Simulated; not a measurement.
# ErInAg2, a composed functional: a self-consistent calculation at fixed positions

Program: an electronic-structure code (development build), plane waves with its own PAW datasets. The cell is a known structure type with other elements put in, at an estimated volume. It was generated, and needn't be a real material.

## Input

Lengths are in Å, energies in eV and positions fractional. Keys for the starting density, mixing and convergence are left out.

```yaml
crystal:
  lattice:
    - [0.0, 3.464641, 3.464641]
    - [3.464641, 0.0, 3.464641]
    - [3.464641, 3.464641, 0.0]
  atoms:
    - { symbol: Er, position: [0.0, 0.0, 0.0] }
    - { symbol: In, position: [0.5, 0.5, 0.5] }
    - { symbol: Ag, position: [0.25, 0.25, 0.25] }
    - { symbol: Ag, position: [0.75, 0.75, 0.75] }
kpoints:
  mp_grid: { grid: [3, 3, 3], shift: [0, 0, 0] }
magnetization:
  spin_polarized: false
scf:
  occupations: { method: gaussian, width: 0.0192 }
hamiltonian:
  pseudopotentials: { kind: paw }
  xc:
    exchange: pbe
    correlation: pbe
    exx: { coeff: 0.234, omega: 0.34 }
basis:
  ecutwfc: 420
```

## Result

The hybrid ran on the mesh above. Its free energy and density were then corrected to a 5×5×5 mesh, by adding the change that a PBE run showed between the two meshes.

- Free energy: -32873.8477 eV per cell, -8218.4619 eV per atom (its zero depends on the PAW datasets)
- Valence electrons: 73
- Spin: not polarised

Electrons near each atom are the smooth valence density's integral over a sphere (radii in Å: Er 1.40, In 1.40, Ag 1.40). The spheres may overlap, only waves up to 11 Å⁻¹ are summed, and the values aren't ionic charges.

| Atom | Electrons |
|---|---|
| Er 1 | 20.10 |
| In 2 | 11.47 |
| Ag 3 | 18.14 |
| Ag 4 | 18.14 |

Long-wave Fourier components of the smooth valence density, as its integral over the cell times exp(-iG·r), in electrons:

| h k l | d, Å | Re | Im |
|---|---|---|---|
| 0 0 1 | 4.001 | 7.68 | 0.00 |
| 0 1 0 | 4.001 | 7.68 | 0.00 |
| 1 0 0 | 4.001 | 7.68 | 0.00 |
| 1 1 1 | 4.001 | 7.68 | 0.00 |
| 0 1 1 | 3.465 | -3.41 | 0.00 |
| 1 0 1 | 3.465 | -3.41 | 0.00 |
| 1 1 0 | 3.465 | -3.41 | 0.00 |
| 0 1 -1 | 2.450 | 40.0 | 0.00 |
| 1 0 -1 | 2.450 | 40.0 | 0.00 |
| 1 1 2 | 2.450 | 40.0 | 0.00 |
| 1 -1 0 | 2.450 | 40.0 | 0.00 |
| 1 2 1 | 2.450 | 40.0 | 0.00 |
| 2 1 1 | 2.450 | 40.0 | 0.00 |
| 0 1 2 | 2.089 | 5.88 | 0.00 |

This state isn't known to be the ground state.
